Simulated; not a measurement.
# Bi4La2Au2, PBE: a self-consistent calculation at fixed positions

Program: an electronic-structure code (development build), plane waves with its own PAW datasets. The cell matches entry 1561799 of the Crystallography Open Database, at 1.034 times its volume per atom.

## Input

Lengths are in Å, energies in eV and positions fractional. Keys for the starting density, mixing and convergence are left out.

```yaml
crystal:
  lattice:
    - [4.675496, 0.0, 0.0]
    - [0.0, 4.675496, 0.0]
    - [0.0, 0.0, 10.048827]
  atoms:
    - { symbol: Bi, position: [0.25, 0.25, 0.818] }
    - { symbol: Bi, position: [0.75, 0.75, 0.182] }
    - { symbol: La, position: [0.75, 0.75, 0.7622] }
    - { symbol: La, position: [0.25, 0.25, 0.2378] }
    - { symbol: Bi, position: [0.75, 0.25, 0.5] }
    - { symbol: Bi, position: [0.25, 0.75, 0.5] }
    - { symbol: Au, position: [0.75, 0.25, 0.0] }
    - { symbol: Au, position: [0.25, 0.75, 0.0] }
kpoints:
  mp_grid: { grid: [4, 4, 2], shift: [0.5, 0.5, 0.5] }
magnetization:
  spin_polarized: false
scf:
  occupations: { method: fermi_dirac }
  lower_state_search: "off"
hamiltonian:
  pseudopotentials: { kind: paw }
  xc: pbe
basis:
  ecutwfc: 420
```

## Result

- Free energy: -88390.2485 eV per cell, -11048.7811 eV per atom (its zero depends on the PAW datasets)
- Energy extrapolated to zero smearing: -88390.1782 eV per cell
- Valence electrons: 120
- k-points at the start of the run: 3
- Spin: not polarised

Electrons near each atom are the smooth valence density's integral over a sphere (radii in Å: Bi 1.40, La 1.40, Au 1.40). The spheres may overlap, only waves up to 11 Å⁻¹ are summed, and the values aren't ionic charges.

| Atom | Electrons |
|---|---|
| Bi 1 | 12.92 |
| Bi 2 | 12.92 |
| La 3 | 8.21 |
| La 4 | 8.21 |
| Bi 5 | 12.86 |
| Bi 6 | 12.86 |
| Au 7 | 17.85 |
| Au 8 | 17.85 |

Long-wave Fourier components of the smooth valence density, as its integral over the cell times exp(-iG·r), in electrons:

| h k l | d, Å | Re | Im |
|---|---|---|---|
| 0 0 1 | 10.049 | 21.3 | 0.00 |
| 0 0 2 | 5.024 | 25.2 | 0.00 |
| 0 1 1 | 4.239 | 6.72 | 0.00 |
| 0 1 -1 | 4.239 | -6.72 | 0.00 |
| 1 0 1 | 4.239 | 6.72 | 0.00 |
| 1 0 -1 | 4.239 | -6.72 | 0.00 |
| 0 1 2 | 3.423 | 12.0 | 0.00 |
| 0 1 -2 | 3.423 | -12.0 | 0.00 |
| 1 0 2 | 3.423 | 12.0 | 0.00 |
| 1 0 -2 | 3.423 | -12.0 | 0.00 |
| 0 0 3 | 3.350 | -11.0 | 0.00 |
| 1 1 0 | 3.306 | 16.3 | 0.00 |
| 1 -1 0 | 3.306 | -16.3 | 0.00 |
| 1 1 1 | 3.140 | 0.30 | 0.00 |

This state isn't known to be the ground state.
